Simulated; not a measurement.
# ScGa2, PBE: a self-consistent calculation at fixed positions

Program: an electronic-structure code (development build), plane waves with its own PAW datasets. The cell is a known structure type with other elements put in, then strained and with its atoms displaced. It was generated, and needn't be a real material.

## Input

Lengths are in Å, energies in eV and positions fractional. Keys for the starting density, mixing and convergence are left out.

```yaml
crystal:
  lattice:
    - [2.127591, 3.648107, -0.00309]
    - [-2.118173, 3.64267, 0.002731]
    - [-0.005572, -0.000198, 4.054822]
  atoms:
    - { symbol: Sc, position: [0.994305, 0.974947, 0.010486] }
    - { symbol: Ga, position: [0.341951, 0.335818, 0.497498] }
    - { symbol: Ga, position: [0.673637, 0.636228, 0.487035] }
kpoints:
  mp_grid: { grid: [5, 5, 5], shift: [0.5, 0.0, 0.0] }
magnetization:
  spin_polarized: false
scf:
  occupations: { method: fermi_dirac }
  lower_state_search: "off"
hamiltonian:
  pseudopotentials: { kind: paw }
  xc: pbe
basis:
  ecutwfc: 420
```

## Result

- Free energy: -9703.0767 eV per cell, -3234.3589 eV per atom (its zero depends on the PAW datasets)
- Energy extrapolated to zero smearing: -9703.0425 eV per cell
- Valence electrons: 37
- k-points at the start of the run: 63
- Spin: not polarised

Electrons near each atom are the smooth valence density's integral over a sphere (radii in Å: Sc 1.40, Ga 1.40). The spheres may overlap, only waves up to 11 Å⁻¹ are summed, and the values aren't ionic charges.

| Atom | Electrons |
|---|---|
| Sc 1 | 9.36 |
| Ga 2 | 12.20 |
| Ga 3 | 12.20 |

Long-wave Fourier components of the smooth valence density, as its integral over the cell times exp(-iG·r), in electrons:

| h k l | d, Å | Re | Im |
|---|---|---|---|
| 0 0 1 | 4.055 | -13.1 | -1.54 |
| 1 0 0 | 3.673 | -2.88 | 0.77 |
| 0 1 0 | 3.665 | -4.59 | 0.11 |
| 1 1 0 | 3.645 | -0.98 | 1.09 |
| 1 0 -1 | 2.725 | 13.8 | -0.21 |
| 0 1 1 | 2.722 | 16.1 | 1.95 |
| 1 0 1 | 2.719 | 14.9 | -0.18 |
| 0 1 -1 | 2.716 | 15.2 | 1.64 |
| 1 1 -1 | 2.711 | 12.9 | 1.39 |
| 1 1 1 | 2.711 | 12.0 | 1.28 |
| 1 -1 0 | 2.123 | 18.6 | -2.49 |
| 2 1 0 | 2.111 | 18.5 | 0.86 |
| 1 2 0 | 2.107 | 18.0 | 3.27 |
| 0 0 2 | 2.027 | 18.0 | 0.81 |

This state isn't known to be the ground state.
